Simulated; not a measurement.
# Cd2Al4O8, PBEsol: a self-consistent calculation at fixed positions

Program: an electronic-structure code (development build), plane waves with its own PAW datasets. The cell is a known structure type with other elements put in, then strained and with its atoms displaced. It was generated, and needn't be a real material.

## Input

Lengths are in Å, energies in eV and positions fractional. Keys for the starting density, mixing and convergence are left out.

```yaml
crystal:
  lattice:
    - [-8.020012, -0.009033, -0.021348]
    - [0.012797, 0.0037, 4.813934]
    - [0.011329, 4.389379, 2.410336]
  atoms:
    - { symbol: Cd, position: [0.745654, 0.953892, 0.061455] }
    - { symbol: Cd, position: [0.250583, 0.047607, 0.939752] }
    - { symbol: Al, position: [0.949793, 0.352491, 0.356234] }
    - { symbol: Al, position: [0.054285, 0.69796, 0.658076] }
    - { symbol: Al, position: [0.549849, 0.375957, 0.326087] }
    - { symbol: Al, position: [0.454367, 0.715786, 0.637936] }
    - { symbol: O, position: [0.94555, 0.98406, 0.398056] }
    - { symbol: O, position: [0.060155, 0.408601, 0.595786] }
    - { symbol: O, position: [0.561606, 0.987075, 0.386669] }
    - { symbol: O, position: [0.449346, 0.357134, 0.625752] }
    - { symbol: O, position: [0.999175, 0.632769, 0.007648] }
    - { symbol: O, position: [0.497576, 0.627058, 0.008992] }
    - { symbol: O, position: [0.746608, 0.450344, 0.373014] }
    - { symbol: O, position: [0.248919, 0.860365, 0.625284] }
kpoints:
  mp_grid: { grid: [3, 4, 4], shift: [0.5, 0.0, 0.0] }
magnetization:
  spin_polarized: false
scf:
  occupations: { method: fermi_dirac, width: 0.0493 }
  lower_state_search: "off"
hamiltonian:
  pseudopotentials: { kind: paw }
  xc: pbesol
basis:
  ecutwfc: 420
```

## Result

- Free energy: -22961.7154 eV per cell, -1640.1225 eV per atom (its zero depends on the PAW datasets)
- Energy extrapolated to zero smearing: -22961.7154 eV per cell
- Valence electrons: 100
- k-points at the start of the run: 26
- Spin: not polarised

Electrons near each atom are the smooth valence density's integral over a sphere (radii in Å: Cd 1.40, Al 1.40, O 0.95). The spheres may overlap, only waves up to 11 Å⁻¹ are summed, and the values aren't ionic charges.

| Atom | Electrons |
|---|---|
| Cd 1 | 18.55 |
| Cd 2 | 18.56 |
| Al 3 | 5.89 |
| Al 4 | 6.28 |
| Al 5 | 6.33 |
| Al 6 | 5.39 |
| O 7 | 5.90 |
| O 8 | 5.98 |
| O 9 | 5.92 |
| O 10 | 5.86 |
| O 11 | 5.87 |
| O 12 | 5.94 |
| O 13 | 5.90 |
| O 14 | 5.84 |

Long-wave Fourier components of the smooth valence density, as the integral over the cell of the density times exp(-iG·r), in electrons:

| h k l | d, Å | Re | Im |
|---|---|---|---|
| 1 0 0 | 8.020 | -0.69 | 0.12 |
| 0 0 1 | 4.388 | 13.6 | -0.71 |
| 0 1 1 | 4.223 | 22.7 | 5.67 |
| 0 1 0 | 4.218 | 22.1 | 4.56 |
| 2 0 0 | 4.010 | -11.8 | -1.77 |
| 1 0 -1 | 3.853 | -25.7 | -0.09 |
| 1 0 1 | 3.845 | 23.2 | -0.30 |
| 1 -1 -1 | 3.746 | -0.03 | 1.97 |
| 1 -1 0 | 3.739 | 3.82 | -3.36 |
| 1 1 1 | 3.728 | -1.40 | 0.94 |
| 1 1 0 | 3.728 | -5.97 | -0.76 |
| 2 0 -1 | 2.963 | -19.7 | 0.68 |
| 2 0 1 | 2.957 | -21.4 | 0.38 |
| 2 -1 -1 | 2.916 | -27.3 | -0.27 |

This state isn't known to be the ground state.
